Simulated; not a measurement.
# Bi4PrAu2, PBE: a self-consistent calculation at fixed positions

Program: an electronic-structure code (development build), plane waves with its own PAW datasets. The cell is a crystal's, with a point defect. It was generated, and needn't be a real material.

## Input

Lengths are in Å, energies in eV and positions fractional. Keys for the starting density, mixing and convergence are left out.

```yaml
crystal:
  lattice:
    - [4.83472, -0.111083, -0.01034]
    - [-0.111083, 4.256712, 0.013365]
    - [-0.022071, 0.028527, 9.542945]
  atoms:
    - { symbol: Bi, position: [0.259317, 0.247627, 0.81742] }
    - { symbol: Bi, position: [0.763672, 0.725357, 0.181331] }
    - { symbol: Pr, position: [0.256249, 0.259841, 0.239545] }
    - { symbol: Bi, position: [0.741343, 0.236705, 0.491497] }
    - { symbol: Bi, position: [0.255445, 0.757781, 0.495109] }
    - { symbol: Au, position: [0.758081, 0.244635, 0.994607] }
    - { symbol: Au, position: [0.242336, 0.745759, 0.000625] }
kpoints:
  mp_grid: { grid: [4, 4, 2], shift: [0.0, 0.0, 0.5] }
magnetization:
  spin_polarized: false
scf:
  occupations: { method: methfessel_paxton, width: 0.2605 }
  lower_state_search: "off"
hamiltonian:
  pseudopotentials: { kind: paw }
  xc: pbe
basis:
  ecutwfc: 420
```

## Result

- Free energy: -82819.7441 eV per cell, -11831.3920 eV per atom (its zero depends on the PAW datasets)
- Energy extrapolated to zero smearing: -82819.7476 eV per cell
- Valence electrons: 111
- k-points at the start of the run: 16
- Spin: not polarised

Electrons near each atom are the smooth valence density's integral over a sphere (radii in Å: Bi 1.40, Pr 1.40, Au 1.40). The spheres may overlap, only waves up to 11 Å⁻¹ are summed, and the values aren't ionic charges.

| Atom | Electrons |
|---|---|
| Bi 1 | 12.81 |
| Bi 2 | 12.98 |
| Pr 3 | 10.51 |
| Bi 4 | 12.84 |
| Bi 5 | 12.88 |
| Au 6 | 17.88 |
| Au 7 | 17.93 |

Long-wave Fourier components of the smooth valence density, as its integral over the cell times exp(-iG·r), in electrons:

| h k l | d, Å | Re | Im |
|---|---|---|---|
| 0 0 1 | 9.543 | 20.5 | -12.3 |
| 1 0 0 | 4.830 | 0.48 | -9.05 |
| 0 0 2 | 4.771 | 29.8 | 1.57 |
| 1 0 -1 | 4.317 | -8.17 | 0.57 |
| 1 0 1 | 4.302 | 13.2 | -1.43 |
| 0 1 0 | 4.253 | -0.50 | -8.25 |
| 0 1 1 | 3.893 | 8.89 | 1.48 |
| 0 1 -1 | 3.876 | -12.5 | -2.43 |
| 1 0 -2 | 3.402 | -10.6 | 7.44 |
| 1 0 2 | 3.387 | 11.7 | 5.44 |
| 1 -1 0 | 3.272 | -19.2 | -1.63 |
| 0 1 2 | 3.184 | 15.3 | 7.38 |
| 0 0 3 | 3.181 | -9.22 | 4.72 |
| 0 1 -2 | 3.166 | -10.6 | 4.81 |

This state isn't known to be the ground state.
